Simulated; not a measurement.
# AlO4, r2SCAN: a self-consistent calculation at fixed positions

Program: an electronic-structure code (development build), plane waves with its own PAW datasets. The system is an isolated atom, molecule or cluster in a periodic box.

## Input

Lengths are in Å, energies in eV and positions fractional. Keys for the starting density, mixing and convergence are left out.

```yaml
crystal:
  lattice:
    - [10.063272, 0.0, 0.0]
    - [0.0, 10.063272, 0.0]
    - [0.0, 0.0, 10.063272]
  atoms:
    - { symbol: Al, position: [0.5, 0.5, 0.5] }
    - { symbol: O, position: [0.596381727, 0.596381727, 0.596381727] }
    - { symbol: O, position: [0.596381727, 0.403618273, 0.403618273] }
    - { symbol: O, position: [0.403618273, 0.596381727, 0.403618273] }
    - { symbol: O, position: [0.403618273, 0.403618273, 0.596381727] }
kpoints:
  mp_grid: { grid: [1, 1, 1], shift: [0.0, 0.0, 0.0] }
magnetization:
  spin_polarized: true
scf:
  occupations: { method: fermi_dirac }
hamiltonian:
  pseudopotentials: { kind: paw }
  xc: r2scan
basis:
  ecutwfc: 500
```

## Result

- Free energy: -2802.8816 eV per cell, -560.5763 eV per atom (its zero depends on the PAW datasets)
- Energy extrapolated to zero smearing: -2802.8740 eV per cell
- Valence electrons: 27
- k-points at the start of the run: 1 (the crystal's symmetry wasn't imposed)
- Spin: collinear
- Total spin moment of the cell: about 5.0 μB

Electrons near each atom are the smooth valence density's integral over a sphere (radii in Å: Al 1.40, O 0.95). The spheres may overlap, only waves up to 11 Å⁻¹ are summed, and the values aren't ionic charges. The spin moments are the program's own, from other spheres that don't overlap.

| Atom | Electrons | Spin moment, μB |
|---|---|---|
| Al 1 | 5.56 | -0.01 |
| O 2 | 5.40 | 0.95 |
| O 3 | 5.40 | 0.95 |
| O 4 | 5.40 | 0.95 |
| O 5 | 5.40 | 0.95 |

Long-wave Fourier components of the smooth valence density, as its integral over the cell times exp(-iG·r), in electrons:

| h k l | d, Å | Re | Im |
|---|---|---|---|
| 0 0 1 | 10.063 | -21.7 | 0.00 |
| 0 1 0 | 10.063 | -21.6 | 0.00 |
| 1 0 0 | 10.063 | -21.6 | 0.00 |
| 0 1 1 | 7.116 | 17.4 | 0.00 |
| 0 1 -1 | 7.116 | 17.4 | 0.00 |
| 1 0 1 | 7.116 | 17.4 | 0.00 |
| 1 0 -1 | 7.116 | 17.4 | 0.00 |
| 1 1 0 | 7.116 | 17.3 | 0.00 |
| 1 -1 0 | 7.116 | 17.3 | 0.00 |
| 1 1 1 | 5.810 | -14.0 | -4.23 |
| 1 1 -1 | 5.810 | -14.0 | 4.23 |
| 1 -1 1 | 5.810 | -14.0 | 4.23 |
| 1 -1 -1 | 5.810 | -14.0 | -4.23 |
| 0 0 2 | 5.032 | 9.02 | 0.00 |

This state isn't known to be the ground state.
